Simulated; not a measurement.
# Sn8Ru2Li2, PBE: a self-consistent calculation at fixed positions

Program: an electronic-structure code (development build), plane waves with its own PAW datasets. The cell is strained, with displaced atoms. It was generated, and needn't be a real material.

## Input

Lengths are in Å, energies in eV and positions fractional. Keys for the starting density, mixing and convergence are left out.

```yaml
crystal:
  lattice:
    - [0.034199, 6.668683, -0.111883]
    - [6.740805, 0.034199, 0.081246]
    - [3.319023, 3.445744, -5.749292]
  atoms:
    - { symbol: Sn, position: [0.702867, 0.537321, 0.258351] }
    - { symbol: Sn, position: [0.533416, 0.02547, 0.265077] }
    - { symbol: Sn, position: [0.03146, 0.20058, 0.272277] }
    - { symbol: Sn, position: [0.203674, 0.710763, 0.272656] }
    - { symbol: Sn, position: [0.784076, 0.295867, 0.717255] }
    - { symbol: Sn, position: [0.983565, 0.796849, 0.717168] }
    - { symbol: Sn, position: [0.485974, 0.973428, 0.72841] }
    - { symbol: Sn, position: [0.299333, 0.480084, 0.72308] }
    - { symbol: Ru, position: [0.252917, 0.241775, 0.506565] }
    - { symbol: Ru, position: [0.758482, 0.732222, 0.503972] }
    - { symbol: Li, position: [0.997676, 0.991793, 0.004033] }
    - { symbol: Li, position: [0.496926, 0.505453, 0.996716] }
kpoints:
  mp_grid: { grid: [3, 3, 3], shift: [0.0, 0.0, 0.0] }
magnetization:
  spin_polarized: false
scf:
  occupations: { method: fermi_dirac }
  lower_state_search: "off"
hamiltonian:
  pseudopotentials: { kind: paw }
  xc: pbe
basis:
  ecutwfc: 420
```

## Result

- Free energy: -60363.1687 eV per cell, -5030.2641 eV per atom (its zero depends on the PAW datasets)
- Energy extrapolated to zero smearing: -60363.0855 eV per cell
- Valence electrons: 150
- k-points at the start of the run: 14
- Spin: not polarised

Electrons near each atom are the smooth valence density's integral over a sphere (radii in Å: Sn 1.40, Ru 1.40, Li 1.40). The spheres may overlap, only waves up to 11 Å⁻¹ are summed, and the values aren't ionic charges.

| Atom | Electrons |
|---|---|
| Sn 1 | 12.24 |
| Sn 2 | 12.23 |
| Sn 3 | 12.22 |
| Sn 4 | 12.27 |
| Sn 5 | 12.27 |
| Sn 6 | 12.26 |
| Sn 7 | 12.25 |
| Sn 8 | 12.25 |
| Ru 9 | 15.07 |
| Ru 10 | 15.16 |
| Li 11 | 2.79 |
| Li 12 | 2.80 |

Long-wave Fourier components of the smooth valence density, as its integral over the cell times exp(-iG·r), in electrons:

| h k l | d, Å | Re | Im |
|---|---|---|---|
| 0 1 0 | 5.872 | 0.06 | 1.68 |
| 1 0 1 | 5.848 | -1.94 | -0.71 |
| 0 1 1 | 5.749 | 1.45 | -0.68 |
| 0 0 1 | 5.730 | -36.1 | 0.46 |
| 1 0 0 | 5.680 | -0.64 | 0.55 |
| 1 1 1 | 4.765 | 3.43 | 0.67 |
| 1 -1 0 | 4.714 | 6.48 | -2.93 |
| 1 -1 1 | 3.715 | -15.2 | 1.51 |
| 1 1 2 | 3.676 | -15.5 | -1.03 |
| 1 1 0 | 3.652 | -14.9 | 0.14 |
| 1 -1 -1 | 3.570 | -15.2 | 3.25 |
| 0 2 1 | 3.369 | -4.29 | 2.76 |
| 1 0 2 | 3.363 | 4.06 | -0.48 |
| 0 1 -1 | 3.358 | -0.15 | 0.89 |

This state isn't known to be the ground state.
